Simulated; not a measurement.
# H2O2NiC2, PBE with spin-orbit coupling: a self-consistent calculation at fixed positions

Program: an electronic-structure code (development build), plane waves with its own PAW datasets. The cell is a known structure type with other elements put in, at an estimated volume. It was generated, and needn't be a real material.

## Input

Lengths are in Å, energies in eV and positions fractional. Keys for the starting density, mixing and convergence are left out.

```yaml
crystal:
  lattice:
    - [2.642012, 0.0, 0.0]
    - [-1.321006, 2.288054, 0.0]
    - [0.0, 0.0, 28.083232]
  atoms:
    - { symbol: H, position: [0.66667, 0.33333, 0.38533] }
    - { symbol: O, position: [0.66667, 0.33333, 0.41826] }
    - { symbol: Ni, position: [0.0, 0.0, 0.45852], spin: 2, spin_axis: [1.0, 0.0, 0.0] }
    - { symbol: O, position: [0.33333, 0.66667, 0.49822] }
    - { symbol: H, position: [0.33333, 0.66667, 0.53125] }
    - { symbol: C, position: [0.33333, 0.66667, 0.61751] }
    - { symbol: C, position: [0.66667, 0.33333, 0.6175] }
kpoints:
  mp_grid: { grid: [8, 8, 1], shift: [0.0, 0.0, 0.5] }
magnetization:
  noncollinear: true
  spin_orbit: true
scf:
  occupations: { method: cold, width: 0.071 }
hamiltonian:
  pseudopotentials: { kind: paw_fr }
  xc: pbe
total_charge: -1
basis:
  ecutwfc: 420
```

## Result

- Free energy: -7503.6810 eV per cell, -1071.9544 eV per atom (its zero depends on the PAW datasets)
- Energy extrapolated to zero smearing: -7503.6807 eV per cell
- Valence electrons: 41
- k-points at the start of the run: 36
- Spin: spinor wavefunctions
- Total spin moment of the cell: about (1.9, 0.0, 0.0) μB

Electrons near each atom are the smooth valence density's integral over a sphere (radii in Å: H 0.66, O 0.95, Ni 1.38, C 1.06). The spheres may overlap, only waves up to 11 Å⁻¹ are summed, and the values aren't ionic charges. The spin moments are the program's own, under a smooth weight round each atom that overlaps its neighbours', so an atom can show some of a neighbour's spin and they needn't add up to the total.

| Atom | Electrons | Spin moment (x, y, z), μB |
|---|---|---|
| H 1 | 1.17 | 0.16, 0.00, 0.00 |
| O 2 | 6.05 | 0.41, 0.00, 0.00 |
| Ni 3 | 19.21 | 1.53, 0.00, 0.00 |
| O 4 | 6.06 | 0.43, 0.00, 0.00 |
| H 5 | 1.17 | 0.16, 0.00, 0.00 |
| C 6 | 4.33 | -0.01, 0.00, 0.00 |
| C 7 | 4.33 | 0.00, 0.00, 0.00 |

Long-wave Fourier components of the smooth valence density, as its integral over the cell times exp(-iG·r), in electrons:

| h k l | d, Å | Re | Im |
|---|---|---|---|
| 0 0 1 | 28.083 | -36.1 | -2.74 |
| 0 0 2 | 14.042 | 26.1 | 6.86 |
| 0 0 3 | 9.361 | -14.1 | -12.5 |
| 0 0 4 | 7.021 | 4.26 | 18.2 |
| 0 0 5 | 5.617 | 0.83 | -21.7 |
| 0 0 6 | 4.681 | -1.63 | 21.2 |
| 0 0 7 | 4.012 | 0.39 | -16.6 |
| 0 0 8 | 3.510 | 0.42 | 9.91 |
| 0 0 9 | 3.120 | 0.53 | -3.52 |
| 0 0 10 | 2.808 | -3.03 | -0.61 |
| 0 0 11 | 2.553 | 5.83 | 1.98 |
| 0 0 12 | 2.340 | -7.61 | -1.49 |
| 0 1 0 | 2.288 | 6.00 | 0.01 |
| 1 0 0 | 2.288 | 6.00 | -0.01 |

This state isn't known to be the ground state.
